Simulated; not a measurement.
# Na2Cr2Se4, PBE: a self-consistent calculation at fixed positions

Program: an electronic-structure code (development build), plane waves with its own PAW datasets. The cell is strained, with displaced atoms. It was generated, and needn't be a real material.

## Input

Lengths are in Å, energies in eV and positions fractional. Keys for the starting density, mixing and convergence are left out.

```yaml
crystal:
  lattice:
    - [5.535469, 3.229035, -0.064527]
    - [-1.796886, 3.145428, 0.013979]
    - [-0.09508, -2.122673, 6.599404]
  atoms:
    - { symbol: Na, position: [0.236433, 0.80611, 0.551986] }
    - { symbol: Na, position: [0.786553, 0.383592, 0.512381] }
    - { symbol: Cr, position: [0.004142, 0.991877, 0.000753] }
    - { symbol: Cr, position: [0.486944, 0.448787, 0.057444] }
    - { symbol: Se, position: [0.110326, 0.428192, 0.797993] }
    - { symbol: Se, position: [0.610229, 0.864595, 0.798713] }
    - { symbol: Se, position: [0.367326, 0.032166, 0.202649] }
    - { symbol: Se, position: [0.836906, 0.641073, 0.227349] }
kpoints:
  mp_grid: { grid: [3, 5, 3], shift: [0.5, 0.5, 0.5] }
magnetization:
  spin_polarized: false
scf:
  occupations: { method: fermi_dirac }
  lower_state_search: "off"
hamiltonian:
  pseudopotentials: { kind: paw }
  xc: pbe
basis:
  ecutwfc: 420
```

## Result

- Free energy: -31607.0390 eV per cell, -3950.8799 eV per atom (its zero depends on the PAW datasets)
- Energy extrapolated to zero smearing: -31606.8621 eV per cell
- Valence electrons: 110
- k-points at the start of the run: 23
- Spin: not polarised

Electrons near each atom are the smooth valence density's integral over a sphere (radii in Å: Na 1.40, Cr 1.40, Se 1.40). The spheres may overlap, only waves up to 11 Å⁻¹ are summed, and the values aren't ionic charges.

| Atom | Electrons |
|---|---|
| Na 1 | 8.42 |
| Na 2 | 8.54 |
| Cr 3 | 13.32 |
| Cr 4 | 13.65 |
| Se 5 | 15.23 |
| Se 6 | 15.04 |
| Se 7 | 15.38 |
| Se 8 | 15.17 |

Long-wave Fourier components of the smooth valence density, as the integral over the cell of the density times exp(-iG·r), in electrons:

| h k l | d, Å | Re | Im |
|---|---|---|---|
| 0 0 1 | 6.595 | 23.7 | -1.77 |
| 1 0 0 | 6.305 | 0.35 | 0.17 |
| 1 0 -1 | 5.030 | -6.85 | -8.96 |
| 1 0 1 | 4.197 | 0.11 | 3.28 |
| 0 1 0 | 3.500 | -1.05 | 9.86 |
| 0 1 -1 | 3.486 | 5.24 | 0.34 |
| 0 0 2 | 3.297 | -10.1 | -8.45 |
| 1 0 -2 | 3.164 | 10.7 | -10.3 |
| 2 0 0 | 3.152 | 4.38 | 2.01 |
| 1 1 -1 | 3.127 | 4.11 | 11.7 |
| 1 -1 0 | 3.110 | 0.38 | -8.59 |
| 2 0 -1 | 3.066 | -11.0 | -6.85 |
| 1 1 0 | 3.012 | -13.4 | -10.8 |
| 1 -1 1 | 2.979 | -12.1 | -2.86 |

This state isn't known to be the ground state. Spin polarisation was switched off, and a magnetic state may lie much lower.
